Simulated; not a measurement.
# Pb2Sb2F4, a composed functional: a self-consistent calculation at fixed positions

Program: an electronic-structure code (development build), plane waves with its own PAW datasets. The cell is a known structure type with other elements put in, at an estimated volume. It was generated, and needn't be a real material.

## Input

Lengths are in Å, energies in eV and positions fractional. Keys for the starting density, mixing and convergence are left out.

```yaml
crystal:
  lattice:
    - [0.0, 0.0, 5.059021]
    - [5.135014, -2.965389, 2.52951]
    - [5.135014, 2.965389, -2.52951]
  atoms:
    - { symbol: Pb, position: [0.0247, 0.75, 0.25] }
    - { symbol: Pb, position: [0.9753, 0.25, 0.75] }
    - { symbol: Sb, position: [0.5, 0.0, 0.5] }
    - { symbol: Sb, position: [0.5, 0.5, 0.0] }
    - { symbol: F, position: [0.0, 0.354, 0.354] }
    - { symbol: F, position: [0.5, 0.146, 0.146] }
    - { symbol: F, position: [0.0, 0.646, 0.646] }
    - { symbol: F, position: [0.5, 0.854, 0.854] }
kpoints:
  mp_grid: { grid: [5, 4, 4], shift: [0.0, 0.5, 0.5] }
magnetization:
  spin_polarized: false
scf:
  occupations: { method: cold, width: 0.0106 }
  lower_state_search: "off"
hamiltonian:
  pseudopotentials: { kind: paw }
  xc:
    exchange: { pbe: { weight: 1.0, kappa: 0.969, mu: 0.205 } }
    correlation: lda
basis:
  ecutwfc: 420
```

## Result

- Free energy: -40296.4830 eV per cell, -5037.0604 eV per atom (its zero depends on the PAW datasets)
- Energy extrapolated to zero smearing: -40296.4830 eV per cell
- Valence electrons: 86
- k-points at the start of the run: 26
- Spin: not polarised

Electrons near each atom are the smooth valence density's integral over a sphere (radii in Å: Pb 1.40, Sb 1.40, F 0.96). The spheres may overlap, only waves up to 11 Å⁻¹ are summed, and the values aren't ionic charges.

| Atom | Electrons |
|---|---|
| Pb 1 | 11.91 |
| Pb 2 | 11.91 |
| Sb 3 | 13.02 |
| Sb 4 | 13.02 |
| F 5 | 6.76 |
| F 6 | 6.76 |
| F 7 | 6.76 |
| F 8 | 6.76 |

Long-wave Fourier components of the smooth valence density, as its integral over the cell times exp(-iG·r), in electrons:

| h k l | d, Å | Re | Im |
|---|---|---|---|
| 0 1 1 | 5.135 | -8.93 | 0.00 |
| 1 1 0 | 4.538 | -11.8 | 0.00 |
| 1 0 -1 | 4.538 | -11.8 | 0.00 |
| 1 0 0 | 3.849 | -2.84 | 0.00 |
| 1 1 -1 | 3.849 | 2.83 | 0.00 |
| 1 1 1 | 3.080 | 33.2 | 0.00 |
| 1 0 -2 | 3.080 | -33.2 | 0.00 |
| 1 2 0 | 3.080 | -33.2 | 0.00 |
| 1 -1 -1 | 3.080 | 33.2 | 0.00 |
| 0 1 -1 | 2.965 | -10.6 | 0.00 |
| 1 2 1 | 2.835 | 21.3 | 0.00 |
| 1 -1 -2 | 2.835 | 21.3 | 0.00 |
| 0 0 2 | 2.568 | -2.06 | 0.00 |
| 0 2 0 | 2.568 | -2.06 | 0.00 |

This state isn't known to be the ground state.
